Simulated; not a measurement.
# Cl2Sr2Sb2, PBEsol: a self-consistent calculation at fixed positions

Program: an electronic-structure code (development build), plane waves with its own PAW datasets. The cell is a known structure type with other elements put in, then strained and with its atoms displaced. It was generated, and needn't be a real material.

## Input

Lengths are in Å, energies in eV and positions fractional. Keys for the starting density, mixing and convergence are left out.

```yaml
crystal:
  lattice:
    - [5.077498, 0.007165, -0.012215]
    - [-2.532544, 4.374245, -0.005363]
    - [-0.019817, -0.021488, 8.256034]
  atoms:
    - { symbol: Cl, position: [0.386502, 0.70563, 0.000185] }
    - { symbol: Cl, position: [0.688972, 0.362797, 0.517655] }
    - { symbol: Sr, position: [0.009966, 0.99333, 0.156905] }
    - { symbol: Sr, position: [0.013839, 0.993255, 0.6743] }
    - { symbol: Sb, position: [0.319972, 0.668767, 0.38576] }
    - { symbol: Sb, position: [0.633007, 0.305732, 0.900875] }
kpoints:
  mp_grid: { grid: [4, 4, 2], shift: [0.5, 0.0, 0.0] }
magnetization:
  spin_polarized: false
scf:
  occupations: { method: methfessel_paxton, width: 0.0488 }
  lower_state_search: "off"
hamiltonian:
  pseudopotentials: { kind: paw }
  xc: pbesol
basis:
  ecutwfc: 420
```

## Result

- Free energy: -21925.8556 eV per cell, -3654.3093 eV per atom (its zero depends on the PAW datasets)
- Energy extrapolated to zero smearing: -21925.8545 eV per cell
- Valence electrons: 64
- k-points at the start of the run: 16
- Spin: not polarised

Electrons near each atom are the smooth valence density's integral over a sphere (radii in Å: Cl 1.28, Sr 1.40, Sb 1.40). The spheres may overlap, only waves up to 11 Å⁻¹ are summed, and the values aren't ionic charges.

| Atom | Electrons |
|---|---|
| Cl 1 | 6.15 |
| Cl 2 | 6.13 |
| Sr 3 | 8.00 |
| Sr 4 | 7.99 |
| Sb 5 | 13.01 |
| Sb 6 | 13.06 |

Long-wave Fourier components of the smooth valence density, as its integral over the cell times exp(-iG·r), in electrons:

| h k l | d, Å | Re | Im |
|---|---|---|---|
| 0 0 1 | 8.256 | 1.64 | 0.12 |
| 1 0 0 | 4.398 | -5.28 | -1.55 |
| 1 -1 0 | 4.387 | -3.55 | -2.34 |
| 0 1 0 | 4.378 | -1.23 | 0.67 |
| 0 0 2 | 4.128 | 8.57 | 9.52 |
| 1 0 -1 | 3.892 | 7.73 | 7.53 |
| 1 -1 -1 | 3.877 | -10.5 | -7.17 |
| 0 1 -1 | 3.876 | -9.16 | -8.57 |
| 1 -1 1 | 3.872 | 13.2 | -4.67 |
| 1 0 1 | 3.870 | -14.8 | 5.29 |
| 0 1 1 | 3.859 | 15.6 | -5.91 |
| 1 0 -2 | 3.020 | -12.9 | 19.4 |
| 0 1 -2 | 3.011 | -9.34 | 13.7 |
| 1 -1 -2 | 3.009 | -8.16 | 15.7 |

This state isn't known to be the ground state.
